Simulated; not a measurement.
# Rb2Br6Mn2, PBE +U: a self-consistent calculation at fixed positions

Program: an electronic-structure code (development build), plane waves with its own PAW datasets. The cell is strained, with displaced atoms. It was generated, and needn't be a real material.

## Input

Lengths are in Å, energies in eV and positions fractional. Keys for the starting density, mixing and convergence are left out.

```yaml
crystal:
  lattice:
    - [3.77773, 6.254979, 0.216647]
    - [-3.842595, 6.292429, 0.23178]
    - [-0.01327, 0.227014, 6.47853]
  atoms:
    - { symbol: Rb, position: [0.305979, 0.34167, 0.752382] }
    - { symbol: Rb, position: [0.651821, 0.650556, 0.233422] }
    - { symbol: Br, position: [0.154811, 0.16594, 0.216158] }
    - { symbol: Br, position: [0.846835, 0.335733, 0.763868] }
    - { symbol: Br, position: [0.661772, 0.145556, 0.246872] }
    - { symbol: Br, position: [0.83858, 0.853377, 0.772062] }
    - { symbol: Br, position: [0.146176, 0.692588, 0.262728] }
    - { symbol: Br, position: [0.347144, 0.83814, 0.73654] }
    - { symbol: Mn, position: [0.948519, 0.99207, 0.00473], spin: 4.5 }
    - { symbol: Mn, position: [0.993525, 0.979482, 0.493329], spin: -4.5 }
kpoints:
  mp_grid: { grid: [3, 3, 3], shift: [0.5, 0.5, 0.0] }
magnetization:
  spin_polarized: true
scf:
  occupations: { method: fermi_dirac }
hamiltonian:
  pseudopotentials: { kind: paw }
  xc: pbe
  hubbard:
    sites: [{ species: Mn, l: d, u_eff: 1.12 }]
    projectors: all-electron-ortho-atomic
basis:
  ecutwfc: 420
```

## Result

- Free energy: -31042.0684 eV per cell, -3104.2068 eV per atom (its zero depends on the PAW datasets)
- Energy extrapolated to zero smearing: -31042.0684 eV per cell
- Valence electrons: 90
- k-points at the start of the run: 14
- Spin: collinear
- Total spin moment of the cell: about 0.0 μB

Electrons near each atom are the smooth valence density's integral over a sphere (radii in Å: Rb 1.40, Br 1.40, Mn 1.40). The spheres may overlap, only waves up to 11 Å⁻¹ are summed, and the values aren't ionic charges. The spin moments are the program's own, from other spheres that don't overlap.

| Atom | Electrons | Spin moment, μB |
|---|---|---|
| Rb 1 | 7.43 | 0.00 |
| Rb 2 | 7.43 | 0.00 |
| Br 3 | 6.10 | 0.00 |
| Br 4 | 6.10 | 0.02 |
| Br 5 | 6.17 | 0.02 |
| Br 6 | 6.30 | 0.01 |
| Br 7 | 6.19 | -0.01 |
| Br 8 | 6.08 | -0.01 |
| Mn 9 | 14.23 | 4.03 |
| Mn 10 | 13.97 | -4.23 |

Long-wave Fourier components of the smooth valence density, as its integral over the cell times exp(-iG·r), in electrons:

| h k l | d, Å | Re | Im |
|---|---|---|---|
| 0 1 0 | 6.538 | 26.8 | 2.54 |
| 1 0 0 | 6.481 | 26.5 | 4.32 |
| 0 0 1 | 6.466 | 2.59 | -0.82 |
| 1 1 0 | 6.262 | 24.4 | 5.77 |
| 0 1 1 | 4.692 | 3.33 | -3.50 |
| 1 1 1 | 4.666 | -3.40 | -1.17 |
| 1 0 1 | 4.657 | 3.31 | 4.67 |
| 0 1 -1 | 4.509 | -2.55 | -0.67 |
| 1 0 -1 | 4.503 | -3.02 | 4.70 |
| 1 1 -1 | 4.347 | -0.02 | 3.79 |
| 1 -1 0 | 3.810 | 25.1 | 3.70 |
| 1 2 0 | 3.676 | 23.6 | 12.6 |
| 2 1 0 | 3.646 | 22.0 | 12.6 |
| 1 -1 -1 | 3.288 | 3.72 | 5.06 |

This state isn't known to be the ground state.
